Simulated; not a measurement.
# Ge4Ag4Ba2, PBE: a self-consistent calculation at fixed positions

Program: an electronic-structure code (development build), plane waves with its own PAW datasets. The cell is strained, with displaced atoms. It was generated, and needn't be a real material.

## Input

Lengths are in Å, energies in eV and positions fractional. Keys for the starting density, mixing and convergence are left out.

```yaml
crystal:
  lattice:
    - [-2.36536, 2.322218, 5.454277]
    - [4.55191, -0.04642, -0.056721]
    - [2.27252, 6.964047, -5.492937]
  atoms:
    - { symbol: Ge, position: [0.07095, 0.359783, 0.320412] }
    - { symbol: Ge, position: [0.586485, 0.361911, 0.836167] }
    - { symbol: Ge, position: [0.453992, 0.633879, 0.212811] }
    - { symbol: Ge, position: [0.89575, 0.585918, 0.685855] }
    - { symbol: Ag, position: [0.148932, 0.221535, 0.621938] }
    - { symbol: Ag, position: [0.625116, 0.286255, 0.142776] }
    - { symbol: Ag, position: [0.379182, 0.717192, 0.870586] }
    - { symbol: Ag, position: [0.903628, 0.776959, 0.375802] }
    - { symbol: Ba, position: [0.009821, 0.030217, 0.994608] }
    - { symbol: Ba, position: [0.494472, 0.967574, 0.486777] }
kpoints:
  mp_grid: { grid: [3, 4, 2], shift: [0.0, 0.5, 0.0] }
magnetization:
  spin_polarized: false
scf:
  occupations: { method: fermi_dirac }
  lower_state_search: "off"
hamiltonian:
  pseudopotentials: { kind: paw }
  xc: pbe
basis:
  ecutwfc: 420
```

## Result

- Free energy: -59444.0302 eV per cell, -5944.4030 eV per atom (its zero depends on the PAW datasets)
- Energy extrapolated to zero smearing: -59443.9524 eV per cell
- Valence electrons: 152
- k-points at the start of the run: 12
- Spin: not polarised

Electrons near each atom are the smooth valence density's integral over a sphere (radii in Å: Ge 1.40, Ag 1.40, Ba 1.40). The spheres may overlap, only waves up to 11 Å⁻¹ are summed, and the values aren't ionic charges.

| Atom | Electrons |
|---|---|
| Ge 1 | 13.01 |
| Ge 2 | 12.95 |
| Ge 3 | 12.94 |
| Ge 4 | 12.86 |
| Ag 5 | 18.08 |
| Ag 6 | 18.17 |
| Ag 7 | 18.07 |
| Ag 8 | 18.19 |
| Ba 9 | 7.39 |
| Ba 10 | 7.43 |

Long-wave Fourier components of the smooth valence density, as its integral over the cell times exp(-iG·r), in electrons:

| h k l | d, Å | Re | Im |
|---|---|---|---|
| 0 0 1 | 8.565 | -3.12 | -2.91 |
| 1 0 0 | 5.688 | -1.80 | 0.75 |
| 1 0 -1 | 5.434 | -48.2 | 4.16 |
| 0 0 2 | 4.283 | -23.1 | 7.23 |
| 1 0 1 | 4.256 | -22.5 | 3.52 |
| 1 -1 -1 | 4.235 | -19.7 | 0.95 |
| 0 1 0 | 4.161 | -22.3 | -2.93 |
| 1 -1 0 | 4.061 | 7.89 | -2.93 |
| 0 1 1 | 3.966 | -5.50 | -3.02 |
| 1 0 -2 | 3.950 | 2.73 | -4.30 |
| 1 -1 -2 | 3.577 | 11.3 | 3.17 |
| 0 1 -1 | 3.553 | -7.10 | -0.66 |
| 1 -1 1 | 3.283 | -5.36 | -1.83 |
| 0 1 2 | 3.217 | -4.48 | -0.45 |

This state isn't known to be the ground state.
